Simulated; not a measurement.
# CrAl11P12, PBE +U: a self-consistent calculation at fixed positions

Program: an electronic-structure code (development build), plane waves with its own PAW datasets. The cell is a crystal's, with a point defect. It was generated, and needn't be a real material.

## Input

Lengths are in Å, energies in eV and positions fractional. Keys for the starting density, mixing and convergence are left out.

```yaml
crystal:
  lattice:
    - [0.0, 5.46435978, 5.46435978]
    - [5.46435978, 0.0, 5.46435978]
    - [8.19653967, 8.19653967, 0.0]
  atoms:
    - { symbol: Cr, position: [0.0, 0.0, 0.0], spin: 3.0 }
    - { symbol: Al, position: [0.0, 0.0, 0.333333333] }
    - { symbol: Al, position: [0.0, 0.0, 0.666666667] }
    - { symbol: Al, position: [0.0, 0.5, 0.0] }
    - { symbol: Al, position: [0.0, 0.5, 0.333333333] }
    - { symbol: Al, position: [0.0, 0.5, 0.666666667] }
    - { symbol: Al, position: [0.5, 0.0, 0.0] }
    - { symbol: Al, position: [0.5, 0.0, 0.333333333] }
    - { symbol: Al, position: [0.5, 0.0, 0.666666667] }
    - { symbol: Al, position: [0.5, 0.5, 0.0] }
    - { symbol: Al, position: [0.5, 0.5, 0.333333333] }
    - { symbol: Al, position: [0.5, 0.5, 0.666666667] }
    - { symbol: P, position: [0.125, 0.125, 0.083333333] }
    - { symbol: P, position: [0.125, 0.125, 0.416666667] }
    - { symbol: P, position: [0.125, 0.125, 0.75] }
    - { symbol: P, position: [0.125, 0.625, 0.083333333] }
    - { symbol: P, position: [0.125, 0.625, 0.416666667] }
    - { symbol: P, position: [0.125, 0.625, 0.75] }
    - { symbol: P, position: [0.625, 0.125, 0.083333333] }
    - { symbol: P, position: [0.625, 0.125, 0.416666667] }
    - { symbol: P, position: [0.625, 0.125, 0.75] }
    - { symbol: P, position: [0.625, 0.625, 0.083333333] }
    - { symbol: P, position: [0.625, 0.625, 0.416666667] }
    - { symbol: P, position: [0.625, 0.625, 0.75] }
kpoints:
  mp_grid: { grid: [3, 3, 2], shift: [0.0, 0.0, 0.5] }
magnetization:
  spin_polarized: true
scf:
  occupations: { method: fermi_dirac }
hamiltonian:
  pseudopotentials: { kind: paw }
  xc: pbe
  hubbard:
    projectors: all-electron-ortho-atomic
    sites: [{ species: Cr, l: d, u_eff: 5.59 }]
basis:
  ecutwfc: 420
```

## Result

- Free energy: -18368.5236 eV per cell, -765.3552 eV per atom (its zero depends on the PAW datasets)
- Energy extrapolated to zero smearing: -18368.4938 eV per cell
- Valence electrons: 107
- k-points at the start of the run: 6
- Spin: collinear
- Total spin moment of the cell: about 3.0 μB

Electrons near each atom are the smooth valence density's integral over a sphere (radii in Å: Cr 1.40, Al 1.40, P 1.39). The spheres may overlap, only waves up to 11 Å⁻¹ are summed, and the values aren't ionic charges. The spin moments are the program's own, from other spheres that don't overlap.

| Atom | Electrons | Spin moment, μB |
|---|---|---|
| Cr 1 | 13.36 | 3.40 |
| Al 2 | 2.32 | -0.01 |
| Al 3 | 2.33 | 0.00 |
| Al 4 | 2.32 | 0.00 |
| Al 5 | 2.32 | 0.00 |
| Al 6 | 2.33 | 0.00 |
| Al 7 | 2.32 | 0.00 |
| Al 8 | 2.32 | 0.00 |
| Al 9 | 2.33 | 0.00 |
| Al 10 | 2.33 | 0.00 |
| Al 11 | 2.33 | 0.00 |
| Al 12 | 2.33 | 0.00 |
| P 13 | 4.75 | -0.15 |
| P 14 | 4.76 | -0.04 |
| P 15 | 4.75 | -0.14 |
| P 16 | 4.75 | -0.14 |
| P 17 | 4.77 | -0.01 |
| P 18 | 4.77 | 0.00 |
| P 19 | 4.75 | -0.14 |
| P 20 | 4.77 | -0.01 |
| P 21 | 4.77 | 0.00 |
| P 22 | 4.77 | -0.01 |
| P 23 | 4.77 | 0.00 |
| P 24 | 4.77 | 0.00 |

Eigenvalues of the Hubbard occupation matrices (spin up; spin down):

- Cr 1 3d: 0.69 0.89 0.89 0.98 0.98; 0.03 0.03 0.09 0.09 0.09

Long-wave Fourier components of the smooth valence density, as its integral over the cell times exp(-iG·r), in electrons:

| h k l | d, Å | Re | Im |
|---|---|---|---|
| 0 0 1 | 9.464 | 10.8 | 0.00 |
| 1 1 1 | 6.692 | 10.6 | 0.01 |
| 1 0 1 | 6.310 | 10.5 | 0.00 |
| 0 1 0 | 6.310 | 10.5 | -0.01 |
| 0 1 1 | 6.310 | 10.5 | 0.00 |
| 1 0 0 | 6.310 | 10.5 | -0.01 |
| 1 1 0 | 5.464 | 10.3 | 0.00 |
| 1 1 2 | 5.464 | 10.3 | 0.02 |
| 0 0 2 | 4.732 | 10.1 | -0.02 |
| 1 0 2 | 4.591 | 10.1 | 0.01 |
| 0 1 -1 | 4.591 | 10.1 | -0.03 |
| 1 0 -1 | 4.591 | 10.1 | -0.03 |
| 0 1 2 | 4.591 | 10.1 | 0.01 |
| 1 1 3 | 3.864 | 9.74 | 0.03 |

This state isn't known to be the ground state.
